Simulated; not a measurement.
# Au2F12Ca, PBE: a self-consistent calculation at fixed positions

Program: an electronic-structure code (development build), plane waves with its own PAW datasets. The cell is disordered. It was generated, and needn't be a real material.

## Input

Lengths are in Å, energies in eV and positions fractional. Keys for the starting density, mixing and convergence are left out.

```yaml
crystal:
  lattice:
    - [7.078111, 0.730996, 0.771796]
    - [0.560037, 5.569275, 0.194341]
    - [-0.711473, -0.415136, 5.599104]
  atoms:
    - { symbol: Au, position: [0.730528, 0.607788, 0.842995] }
    - { symbol: Au, position: [0.868113, 0.062719, 0.641492] }
    - { symbol: F, position: [0.187648, 0.739973, 0.635077] }
    - { symbol: F, position: [0.076835, 0.898168, 0.028075] }
    - { symbol: F, position: [0.71062, 0.730994, 0.412381] }
    - { symbol: F, position: [0.365541, 0.817363, 0.883239] }
    - { symbol: F, position: [0.694678, 0.243242, 0.095873] }
    - { symbol: F, position: [0.823701, 0.907451, 0.178048] }
    - { symbol: F, position: [0.463181, 0.623276, 0.511507] }
    - { symbol: F, position: [0.525807, 0.257935, 0.42733] }
    - { symbol: Ca, position: [0.090915, 0.404266, 0.265419] }
    - { symbol: F, position: [0.40407, 0.307084, 0.923778] }
    - { symbol: F, position: [0.346638, 0.114175, 0.627198] }
    - { symbol: F, position: [0.271799, 0.898063, 0.357085] }
    - { symbol: F, position: [0.499252, 0.72752, 0.185481] }
kpoints:
  mp_grid: { grid: [3, 4, 3], shift: [0.5, 0.5, 0.0] }
magnetization:
  spin_polarized: false
scf:
  occupations: { method: fermi_dirac }
  lower_state_search: "off"
hamiltonian:
  pseudopotentials: { kind: paw }
  xc: pbe
basis:
  ecutwfc: 420
```

## Result

- Free energy: -37783.5219 eV per cell, -2518.9015 eV per atom (its zero depends on the PAW datasets)
- Energy extrapolated to zero smearing: -37783.2239 eV per cell
- Valence electrons: 132
- k-points at the start of the run: 18
- Spin: not polarised

Electrons near each atom are the smooth valence density's integral over a sphere (radii in Å: Au 1.40, F 0.96, Ca 1.40). The spheres may overlap, only waves up to 11 Å⁻¹ are summed, and the values aren't ionic charges.

| Atom | Electrons |
|---|---|
| Au 1 | 17.37 |
| Au 2 | 17.37 |
| F 3 | 6.47 |
| F 4 | 6.47 |
| F 5 | 6.48 |
| F 6 | 6.38 |
| F 7 | 6.44 |
| F 8 | 6.45 |
| F 9 | 6.41 |
| F 10 | 6.41 |
| Ca 11 | 8.05 |
| F 12 | 6.43 |
| F 13 | 6.38 |
| F 14 | 6.44 |
| F 15 | 6.40 |

Long-wave Fourier components of the smooth valence density, as its integral over the cell times exp(-iG·r), in electrons:

| h k l | d, Å | Re | Im |
|---|---|---|---|
| 1 0 0 | 7.006 | -10.5 | 13.1 |
| 0 0 1 | 5.651 | -4.87 | 7.81 |
| 0 1 0 | 5.477 | 10.4 | 17.2 |
| 1 1 0 | 4.816 | 15.5 | -6.43 |
| 1 0 -1 | 4.431 | 6.34 | 4.16 |
| 1 0 1 | 4.367 | -3.95 | 7.67 |
| 0 1 -1 | 4.029 | -6.73 | 1.13 |
| 1 -1 0 | 3.943 | 13.7 | -3.06 |
| 0 1 1 | 3.844 | -8.45 | 4.07 |
| 1 1 -1 | 3.763 | -7.09 | -10.7 |
| 1 1 1 | 3.575 | 0.99 | 3.30 |
| 2 0 0 | 3.503 | -14.9 | 12.5 |
| 1 -1 1 | 3.273 | 10.6 | -3.92 |
| 2 1 0 | 3.268 | 1.52 | 8.68 |

This state isn't known to be the ground state.
